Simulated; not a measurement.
# Al2Ca3Si2Li4Se2, r2SCAN: a self-consistent calculation at fixed positions

Program: an electronic-structure code (development build), plane waves with its own PAW datasets. The cell is a stack of two films. It was generated, and needn't be a real material.

## Input

Lengths are in Å, energies in eV and positions fractional. Keys for the starting density, mixing and convergence are left out.

```yaml
crystal:
  lattice:
    - [4.036006, -0.019715, 0.036985]
    - [0.021092, -4.369464, -0.042161]
    - [0.145213, 0.15473, 15.908141]
  atoms:
    - { symbol: Al, position: [0.372277, 0.098589, 0.530979] }
    - { symbol: Al, position: [0.879434, 0.641026, 0.118225] }
    - { symbol: Ca, position: [0.937566, 0.096822, 0.251699] }
    - { symbol: Ca, position: [0.358715, 0.587798, 0.386297] }
    - { symbol: Ca, position: [0.352307, 0.093717, 0.02676] }
    - { symbol: Si, position: [0.87999, 0.063722, 0.451671] }
    - { symbol: Si, position: [0.328427, 0.639126, 0.206686] }
    - { symbol: Li, position: [0.315515, 0.382194, 0.651436] }
    - { symbol: Li, position: [0.79108, 0.923298, 0.830945] }
    - { symbol: Li, position: [0.779961, 0.909802, 0.658796] }
    - { symbol: Li, position: [0.286222, 0.399548, 0.817775] }
    - { symbol: Se, position: [0.288954, 0.942908, 0.735628] }
    - { symbol: Se, position: [0.821394, 0.391428, 0.922668] }
kpoints:
  mp_grid: { grid: [5, 4, 2], shift: [0.0, 0.5, 0.0] }
magnetization:
  spin_polarized: false
scf:
  occupations: { method: methfessel_paxton, width: 0.1762 }
  lower_state_search: "off"
hamiltonian:
  pseudopotentials: { kind: paw }
  xc: r2scan
basis:
  ecutwfc: 500
```

## Result

- Free energy: -19607.7821 eV per cell, -1508.2909 eV per atom (its zero depends on the PAW datasets)
- Energy extrapolated to zero smearing: -19607.7817 eV per cell
- Valence electrons: 88
- k-points at the start of the run: 20
- Spin: not polarised

Electrons near each atom are the smooth valence density's integral over a sphere (radii in Å: Al 1.40, Ca 1.40, Si 1.40, Li 1.40, Se 1.40). The spheres may overlap, only waves up to 11 Å⁻¹ are summed, and the values aren't ionic charges.

| Atom | Electrons |
|---|---|
| Al 1 | 2.21 |
| Al 2 | 2.14 |
| Ca 3 | 8.55 |
| Ca 4 | 8.46 |
| Ca 5 | 8.37 |
| Si 6 | 3.35 |
| Si 7 | 3.45 |
| Li 8 | 2.91 |
| Li 9 | 2.85 |
| Li 10 | 2.88 |
| Li 11 | 2.86 |
| Se 12 | 15.25 |
| Se 13 | 15.11 |

Long-wave Fourier components of the smooth valence density, as its integral over the cell times exp(-iG·r), in electrons:

| h k l | d, Å | Re | Im |
|---|---|---|---|
| 0 0 1 | 15.904 | 10.6 | 9.10 |
| 0 0 2 | 7.952 | -8.37 | 12.0 |
| 0 0 3 | 5.301 | 10.1 | -2.52 |
| 0 1 0 | 4.369 | 9.29 | -7.60 |
| 0 1 -1 | 4.234 | -3.47 | -17.9 |
| 0 1 1 | 4.192 | -3.70 | -4.97 |
| 1 0 0 | 4.035 | 0.65 | -9.36 |
| 0 0 4 | 3.976 | 9.83 | 15.3 |
| 1 0 1 | 3.929 | 8.98 | 5.74 |
| 1 0 -1 | 3.894 | 0.03 | 13.6 |
| 0 1 -2 | 3.861 | -19.3 | 5.33 |
| 0 1 2 | 3.798 | -10.8 | -25.5 |
| 1 0 2 | 3.626 | -12.2 | 15.4 |
| 1 0 -2 | 3.572 | 6.40 | 8.16 |

This state isn't known to be the ground state.
